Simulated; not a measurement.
# Al4Tb2Ge2Ni, PBE +U: a self-consistent calculation at fixed positions

Program: an electronic-structure code (development build), plane waves with its own PAW datasets. The cell matches entry 1532277 of the Crystallography Open Database, at 0.975 times its volume per atom.

## Input

Lengths are in Å, energies in eV and positions fractional. Keys for the starting density, mixing and convergence are left out.

```yaml
crystal:
  lattice:
    - [-2.04965078, 2.04965078, 9.58927823]
    - [2.04965078, -2.04965078, 9.58927823]
    - [2.04965078, 2.04965078, -9.58927823]
  atoms:
    - { symbol: Al, position: [0.0672, 0.5672, 0.5], spin: 0.0 }
    - { symbol: Al, position: [0.5672, 0.0672, 0.5], spin: 0.0 }
    - { symbol: Al, position: [0.9328, 0.4328, 0.5], spin: 0.0 }
    - { symbol: Al, position: [0.4328, 0.9328, 0.5], spin: 0.0 }
    - { symbol: Tb, position: [0.1864, 0.1864, 0.0], spin: 6.0 }
    - { symbol: Tb, position: [0.8136, 0.8136, 0.0], spin: -6.0 }
    - { symbol: Ge, position: [0.3383, 0.3383, 0.0], spin: 0.0 }
    - { symbol: Ge, position: [0.6617, 0.6617, 0.0], spin: 0.0 }
    - { symbol: Ni, position: [0.0, 0.0, 0.0], spin: 2.0 }
kpoints:
  mp_grid: { grid: [5, 5, 6], shift: [0.0, 0.0, 0.5] }
magnetization:
  spin_polarized: true
scf:
  occupations: { method: fermi_dirac, width: 0.0846 }
hamiltonian:
  pseudopotentials: { kind: paw }
  xc: pbe
  hubbard:
    projectors: all-electron-ortho-atomic
    sites:
      - { species: Ni, l: d, u_eff: 1.75 }
      - { species: Tb, l: f, u_eff: 6.38 }
basis:
  ecutwfc: 420
```

## Result

- Free energy: -36471.1790 eV per cell, -4052.3532 eV per atom (its zero depends on the PAW datasets)
- Energy extrapolated to zero smearing: -36471.1467 eV per cell
- Valence electrons: 96
- k-points at the start of the run: 75 (the crystal's symmetry wasn't imposed)
- Spin: collinear
- Total spin moment of the cell: about 0.0 μB

Electrons near each atom are the smooth valence density's integral over a sphere (radii in Å: Al 1.40, Tb 1.40, Ge 1.40, Ni 1.38). The spheres may overlap, only waves up to 11 Å⁻¹ are summed, and the values aren't ionic charges. The spin moments are the program's own, from other spheres that don't overlap.

| Atom | Electrons | Spin moment, μB |
|---|---|---|
| Al 1 | 2.28 | 0.00 |
| Al 2 | 2.28 | 0.00 |
| Al 3 | 2.28 | 0.00 |
| Al 4 | 2.28 | 0.00 |
| Tb 5 | 16.81 | 6.08 |
| Tb 6 | 16.81 | -6.08 |
| Ge 7 | 13.15 | 0.01 |
| Ge 8 | 13.15 | -0.01 |
| Ni 9 | 18.25 | 0.00 |

Long-wave Fourier components of the smooth valence density, as its integral over the cell times exp(-iG·r), in electrons:

| h k l | d, Å | Re | Im |
|---|---|---|---|
| 1 1 -1 | 9.589 | -12.5 | 0.00 |
| 2 2 -2 | 4.795 | 0.21 | 0.00 |
| 0 1 0 | 4.009 | 14.4 | 0.00 |
| 0 1 -1 | 4.009 | 14.4 | 0.00 |
| 1 0 0 | 4.009 | 14.4 | 0.00 |
| 1 0 -1 | 4.009 | 14.4 | 0.00 |
| 1 2 -2 | 3.451 | 11.8 | 0.00 |
| 1 2 -1 | 3.451 | 11.8 | 0.00 |
| 2 1 -2 | 3.451 | 11.8 | 0.00 |
| 2 1 -1 | 3.451 | 11.8 | 0.00 |
| 3 3 -3 | 3.196 | 49.5 | 0.00 |
| 0 0 1 | 2.899 | 52.9 | 0.00 |
| 1 -1 0 | 2.899 | 53.0 | 0.00 |
| 2 3 -3 | 2.801 | 26.1 | 0.00 |

This state isn't known to be the ground state. An open f shell has many self-consistent states, and a run often ends in a higher one.
